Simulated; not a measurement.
# AuCa, PBE: a self-consistent calculation at fixed positions

Program: an electronic-structure code (development build), plane waves with its own PAW datasets. The system is an isolated atom, molecule or cluster in a periodic box.

## Input

Lengths are in Å, energies in eV and positions fractional. Keys for the starting density, mixing and convergence are left out.

```yaml
crystal:
  lattice:
    - [12.308713, 0.0, 0.0]
    - [0.0, 12.021175, 0.0]
    - [0.0, 0.0, 5.710624]
  atoms:
    - { symbol: Au, position: [0.019746, 0.317704, 0.055863] }
    - { symbol: Ca, position: [0.270392, 0.112968, 0.073038] }
kpoints:
  mp_grid: { grid: [1, 1, 1], shift: [0.0, 0.0, 0.0] }
magnetization:
  spin_polarized: false
scf:
  occupations: { method: fermi_dirac }
  lower_state_search: "off"
hamiltonian:
  pseudopotentials: { kind: paw }
  xc: pbe
basis:
  ecutwfc: 420
```

## Result

- Free energy: -14963.0646 eV per cell, -7481.5323 eV per atom (its zero depends on the PAW datasets)
- Energy extrapolated to zero smearing: -14962.9943 eV per cell
- Valence electrons: 29
- k-points at the start of the run: 1
- Spin: not polarised

Electrons near each atom are the smooth valence density's integral over a sphere (radii in Å: Au 1.40, Ca 1.40). The spheres may overlap, only waves up to 11 Å⁻¹ are summed, and the values aren't ionic charges.

| Atom | Electrons |
|---|---|
| Au 1 | 17.61 |
| Ca 2 | 8.15 |

Long-wave Fourier components of the smooth valence density, as its integral over the cell times exp(-iG·r), in electrons:

| h k l | d, Å | Re | Im |
|---|---|---|---|
| 1 0 0 | 12.309 | 17.4 | -11.5 |
| 0 1 0 | 12.021 | -0.71 | -23.0 |
| 1 1 0 | 8.600 | -16.0 | -21.3 |
| 1 -1 0 | 8.600 | -0.50 | 10.0 |
| 2 0 0 | 6.154 | 8.61 | -2.21 |
| 0 2 0 | 6.011 | -9.95 | 4.67 |
| 0 0 1 | 5.711 | 22.4 | -9.06 |
| 2 1 0 | 5.478 | -14.7 | -6.35 |
| 2 -1 0 | 5.478 | -9.69 | 12.8 |
| 1 2 0 | 5.401 | -17.0 | 13.3 |
| 1 -2 0 | 5.401 | -4.92 | -12.9 |
| 1 0 1 | 5.180 | 10.2 | -13.5 |
| 1 0 -1 | 5.180 | 18.1 | -3.38 |
| 0 1 1 | 5.158 | -8.35 | -18.2 |

This state isn't known to be the ground state.
